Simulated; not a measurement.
# Au4Ga4Lu2Ge2, PBE: a self-consistent calculation at fixed positions

Program: an electronic-structure code (development build), plane waves with its own PAW datasets. The cell is a stack of two films. It was generated, and needn't be a real material.

## Input

Lengths are in Å, energies in eV and positions fractional. Keys for the starting density, mixing and convergence are left out.

```yaml
crystal:
  lattice:
    - [4.246193, 0.050831, 0.023673]
    - [2.079076, -3.674659, 0.035095]
    - [0.081128, -0.092038, 14.751778]
  atoms:
    - { symbol: Au, position: [0.864457, 0.523151, 0.116162] }
    - { symbol: Au, position: [0.197866, 0.869209, 0.347604] }
    - { symbol: Ga, position: [0.190386, 0.885358, 0.177193] }
    - { symbol: Ga, position: [0.510334, 0.236425, 0.412879] }
    - { symbol: Ga, position: [0.535804, 0.22118, 0.057961] }
    - { symbol: Ga, position: [0.865025, 0.526018, 0.294762] }
    - { symbol: Lu, position: [0.846458, 0.004275, 0.922646] }
    - { symbol: Lu, position: [0.910893, 0.932153, 0.673183] }
    - { symbol: Ge, position: [0.214794, 0.32274, 0.57327] }
    - { symbol: Ge, position: [0.186651, 0.35381, 0.779246] }
    - { symbol: Au, position: [0.517579, 0.631351, 0.53996] }
    - { symbol: Au, position: [0.56641, 0.647835, 0.802356] }
kpoints:
  mp_grid: { grid: [5, 5, 2], shift: [0.5, 0.5, 0.0] }
magnetization:
  spin_polarized: false
scf:
  occupations: { method: fermi_dirac }
  lower_state_search: "off"
hamiltonian:
  pseudopotentials: { kind: paw }
  xc: pbe
basis:
  ecutwfc: 420
```

## Result

- Free energy: -105785.9153 eV per cell, -8815.4929 eV per atom (its zero depends on the PAW datasets)
- Energy extrapolated to zero smearing: -105785.8274 eV per cell
- Valence electrons: 206
- k-points at the start of the run: 26
- Spin: not polarised

Electrons near each atom are the smooth valence density's integral over a sphere (radii in Å: Au 1.40, Ga 1.40, Lu 1.40, Ge 1.40). The spheres may overlap, only waves up to 11 Å⁻¹ are summed, and the values aren't ionic charges.

| Atom | Electrons |
|---|---|
| Au 1 | 18.11 |
| Au 2 | 18.16 |
| Ga 3 | 12.12 |
| Ga 4 | 12.15 |
| Ga 5 | 12.37 |
| Ga 6 | 12.13 |
| Lu 7 | 22.92 |
| Lu 8 | 23.03 |
| Ge 9 | 13.39 |
| Ge 10 | 13.40 |
| Au 11 | 18.12 |
| Au 12 | 18.17 |

Long-wave Fourier components of the smooth valence density, as its integral over the cell times exp(-iG·r), in electrons:

| h k l | d, Å | Re | Im |
|---|---|---|---|
| 0 0 1 | 14.750 | -5.23 | 12.5 |
| 0 0 2 | 7.375 | -9.87 | -4.71 |
| 0 0 3 | 4.917 | -0.19 | -6.24 |
| 1 0 0 | 3.721 | 11.4 | 10.9 |
| 0 1 0 | 3.699 | 3.72 | 10.5 |
| 0 0 4 | 3.688 | -24.5 | -19.5 |
| 1 1 0 | 3.644 | 15.4 | 6.99 |
| 1 0 1 | 3.611 | 1.80 | 26.1 |
| 1 0 -1 | 3.605 | 23.9 | 28.3 |
| 0 1 1 | 3.599 | 11.1 | 2.99 |
| 0 1 -1 | 3.577 | 8.36 | -14.3 |
| 1 1 1 | 3.551 | -23.7 | 8.53 |
| 1 1 -1 | 3.525 | 18.9 | 7.08 |
| 1 0 2 | 3.327 | -27.2 | -2.43 |

This state isn't known to be the ground state.
